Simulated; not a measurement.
# Si4Cl8H4, LDA: a self-consistent calculation at fixed positions

Program: an electronic-structure code (development build), plane waves with its own PAW datasets. The cell is a known structure type with other elements put in, at an estimated volume. It was generated, and needn't be a real material.

## Input

Lengths are in Å, energies in eV and positions fractional. Keys for the starting density, mixing and convergence are left out.

```yaml
crystal:
  lattice:
    - [6.187251, 0.0, 0.0]
    - [3.093626, -5.951371, 0.0]
    - [0.605886, 0.0, -9.855339]
  atoms:
    - { symbol: Si, position: [0.32971, 0.73732, 0.42199] }
    - { symbol: Si, position: [0.93297, 0.73732, 0.07801] }
    - { symbol: Si, position: [0.67029, 0.26268, 0.57801] }
    - { symbol: Si, position: [0.06703, 0.26268, 0.92199] }
    - { symbol: Cl, position: [0.96452, 0.77844, 0.41871] }
    - { symbol: Cl, position: [0.25704, 0.77844, 0.08129] }
    - { symbol: Cl, position: [0.03548, 0.22156, 0.58129] }
    - { symbol: Cl, position: [0.74296, 0.22156, 0.91871] }
    - { symbol: Cl, position: [0.43754, 0.63738, 0.643] }
    - { symbol: Cl, position: [0.92508, 0.63738, 0.857] }
    - { symbol: Cl, position: [0.56246, 0.36262, 0.357] }
    - { symbol: Cl, position: [0.07492, 0.36262, 0.143] }
    - { symbol: H, position: [0.418, 0.88, 0.367] }
    - { symbol: H, position: [0.702, 0.88, 0.133] }
    - { symbol: H, position: [0.582, 0.12, 0.633] }
    - { symbol: H, position: [0.298, 0.12, 0.867] }
kpoints:
  mp_grid: { grid: [4, 3, 2], shift: [0.0, 0.0, 0.5] }
magnetization:
  spin_polarized: false
scf:
  occupations: { method: gaussian, width: 0.2757 }
  lower_state_search: "off"
hamiltonian:
  pseudopotentials: { kind: paw }
  xc: lda
basis:
  ecutwfc: 420
```

## Result

- Free energy: -10850.5130 eV per cell, -678.1571 eV per atom (its zero depends on the PAW datasets)
- Energy extrapolated to zero smearing: -10850.3228 eV per cell
- Valence electrons: 76
- k-points at the start of the run: 12
- Spin: not polarised

Electrons near each atom are the smooth valence density's integral over a sphere (radii in Å: Si 1.40, Cl 1.28, H 0.66). The spheres may overlap, only waves up to 11 Å⁻¹ are summed, and the values aren't ionic charges.

| Atom | Electrons |
|---|---|
| Si 1 | 3.64 |
| Si 2 | 3.64 |
| Si 3 | 3.64 |
| Si 4 | 3.64 |
| Cl 5 | 6.19 |
| Cl 6 | 6.19 |
| Cl 7 | 6.19 |
| Cl 8 | 6.19 |
| Cl 9 | 6.20 |
| Cl 10 | 6.20 |
| Cl 11 | 6.20 |
| Cl 12 | 6.20 |
| H 13 | 0.73 |
| H 14 | 0.73 |
| H 15 | 0.73 |
| H 16 | 0.73 |

Long-wave Fourier components of the smooth valence density, as its integral over the cell times exp(-iG·r), in electrons:

| h k l | d, Å | Re | Im |
|---|---|---|---|
| 0 1 0 | 5.951 | -9.28 | 0.00 |
| 1 0 0 | 5.482 | 10.4 | 0.00 |
| 1 1 0 | 5.482 | 10.4 | 0.00 |
| 0 1 1 | 5.095 | 3.78 | 0.00 |
| 0 1 -1 | 5.095 | -3.78 | 0.00 |
| 0 0 2 | 4.928 | 11.3 | 0.00 |
| 1 0 1 | 4.905 | 3.68 | 0.00 |
| 1 1 1 | 4.905 | -3.68 | 0.00 |
| 1 0 -1 | 4.683 | 13.5 | 0.00 |
| 1 1 -1 | 4.683 | -13.4 | 0.00 |
| 0 1 2 | 3.796 | 3.74 | 0.00 |
| 0 1 -2 | 3.796 | 3.74 | 0.00 |
| 1 0 2 | 3.768 | -5.47 | 0.00 |
| 1 1 2 | 3.768 | -5.48 | 0.00 |

This state isn't known to be the ground state.
